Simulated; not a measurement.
# CaTb, r2SCANh: a self-consistent calculation at fixed positions

Program: an electronic-structure code (development build), plane waves with its own PAW datasets. The cell is a known structure type with other elements put in, at an estimated volume. It was generated, and needn't be a real material.

## Input

Lengths are in Å, energies in eV and positions fractional. Keys for the starting density, mixing and convergence are left out.

```yaml
crystal:
  lattice:
    - [0.0, 2.973675, 2.973675]
    - [2.973675, 0.0, 2.973675]
    - [2.973675, 2.973675, 0.0]
  atoms:
    - { symbol: Ca, position: [0.5, 0.5, 0.5], spin: 0.0 }
    - { symbol: Tb, position: [0.0, 0.0, 0.0], spin: 6.0 }
kpoints:
  mp_grid: { grid: [3, 3, 3], shift: [0, 0, 0] }
magnetization:
  spin_polarized: true
scf:
  occupations: { method: fermi_dirac }
hamiltonian:
  pseudopotentials: { kind: paw }
  xc: r2scanh
basis:
  ecutwfc: 500
```

## Result

The hybrid ran on the mesh above. Its free energy and density were then corrected to a 5×5×5 mesh, by adding the change that an r2SCAN run showed between the two meshes.

- Free energy: -11775.1972 eV per cell, -5887.5986 eV per atom (its zero depends on the PAW datasets)
- Valence electrons: 29
- Spin: collinear
- Total spin moment of the cell: about 6.8 μB

Electrons near each atom are the smooth valence density's integral over a sphere (radii in Å: Ca 1.40, Tb 1.40). The spheres may overlap, only waves up to 11 Å⁻¹ are summed, and the values aren't ionic charges. The spin moments are the program's own, from other spheres that don't overlap.

| Atom | Electrons | Spin moment, μB |
|---|---|---|
| Ca 1 | 8.72 | 0.14 |
| Tb 2 | 16.87 | 6.38 |

Long-wave Fourier components of the smooth valence density, as its integral over the cell times exp(-iG·r), in electrons:

| h k l | d, Å | Re | Im |
|---|---|---|---|
| 1 1 1 | 3.434 | 6.40 | 0.00 |
| 0 1 0 | 3.434 | 6.40 | 0.00 |
| 1 0 0 | 3.434 | 6.41 | 0.00 |
| 0 0 1 | 3.434 | 6.41 | 0.00 |
| 0 1 1 | 2.974 | 16.7 | 0.00 |
| 1 0 1 | 2.974 | 16.7 | 0.00 |
| 1 1 0 | 2.974 | 16.7 | 0.00 |
| 0 1 -1 | 2.103 | 12.0 | 0.00 |
| 1 0 -1 | 2.103 | 12.1 | 0.00 |
| 1 1 2 | 2.103 | 12.0 | 0.00 |
| 1 2 1 | 2.103 | 12.1 | 0.00 |
| 1 -1 0 | 2.103 | 12.0 | 0.00 |
| 2 1 1 | 2.103 | 12.0 | 0.00 |
| 0 1 2 | 1.793 | 3.46 | 0.00 |

This state isn't known to be the ground state. A hybrid can settle in a wrong state on a partly filled d or f shell, so these values are doubtful.
